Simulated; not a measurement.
# Li4Pt4Se4, PBE: a self-consistent calculation at fixed positions

Program: an electronic-structure code (development build), plane waves with its own PAW datasets. The cell is a known structure type with other elements put in, at an estimated volume. It was generated, and needn't be a real material.

## Input

Lengths are in Å, energies in eV and positions fractional. Keys for the starting density, mixing and convergence are left out.

```yaml
crystal:
  lattice:
    - [-4.533207, 4.555251, 0.0]
    - [4.533207, 0.0, 5.691752]
    - [4.533207, 4.555251, 0.0]
  atoms:
    - { symbol: Li, position: [0.478, 0.956, 0.772] }
    - { symbol: Li, position: [0.772, 0.544, 0.478] }
    - { symbol: Li, position: [0.522, 0.044, 0.228] }
    - { symbol: Li, position: [0.228, 0.456, 0.522] }
    - { symbol: Pt, position: [0.0, 0.0, 0.0] }
    - { symbol: Pt, position: [0.0, 0.0, 0.5] }
    - { symbol: Pt, position: [0.5, 0.5, 0.0] }
    - { symbol: Pt, position: [0.0, 0.5, 0.0] }
    - { symbol: Se, position: [0.4122, 0.25, 0.4122] }
    - { symbol: Se, position: [0.8378, 0.25, 0.8378] }
    - { symbol: Se, position: [0.5878, 0.75, 0.5878] }
    - { symbol: Se, position: [0.1622, 0.75, 0.1622] }
kpoints:
  mp_grid: { grid: [3, 3, 3], shift: [0.5, 0.0, 0.5] }
magnetization:
  spin_polarized: false
scf:
  occupations: { method: fermi_dirac, width: 0.0591 }
  lower_state_search: "off"
hamiltonian:
  pseudopotentials: { kind: paw }
  xc: pbe
basis:
  ecutwfc: 420
```

## Result

- Free energy: -72791.9965 eV per cell, -6065.9997 eV per atom (its zero depends on the PAW datasets)
- Energy extrapolated to zero smearing: -72791.9508 eV per cell
- Valence electrons: 148
- k-points at the start of the run: 8
- Spin: not polarised

Electrons near each atom are the smooth valence density's integral over a sphere (radii in Å: Li 1.40, Pt 1.40, Se 1.40). The spheres may overlap, only waves up to 11 Å⁻¹ are summed, and the values aren't ionic charges.

| Atom | Electrons |
|---|---|
| Li 1 | 2.80 |
| Li 2 | 2.80 |
| Li 3 | 2.80 |
| Li 4 | 2.80 |
| Pt 5 | 16.94 |
| Pt 6 | 16.94 |
| Pt 7 | 16.94 |
| Pt 8 | 16.94 |
| Se 9 | 15.39 |
| Se 10 | 15.39 |
| Se 11 | 15.39 |
| Se 12 | 15.39 |

Long-wave Fourier components of the smooth valence density, as its integral over the cell times exp(-iG·r), in electrons:

| h k l | d, Å | Re | Im |
|---|---|---|---|
| 0 0 1 | 5.596 | 17.4 | 0.00 |
| 0 1 1 | 5.596 | -17.4 | 0.00 |
| 1 0 0 | 5.596 | 17.4 | 0.00 |
| 1 -1 0 | 5.596 | 17.4 | 0.00 |
| 1 -1 1 | 3.557 | -44.8 | 0.00 |
| 1 1 1 | 3.557 | 44.8 | 0.00 |
| 1 0 -1 | 3.546 | 45.6 | 0.00 |
| 1 -2 -1 | 3.546 | -45.6 | 0.00 |
| 0 1 -1 | 3.267 | -25.8 | 0.00 |
| 0 2 1 | 3.267 | 25.8 | 0.00 |
| 1 1 0 | 3.267 | 25.8 | 0.00 |
| 1 -2 0 | 3.267 | 25.8 | 0.00 |
| 0 1 2 | 3.213 | 32.9 | 0.00 |
| 2 -1 0 | 3.213 | -32.9 | 0.00 |

This state isn't known to be the ground state.
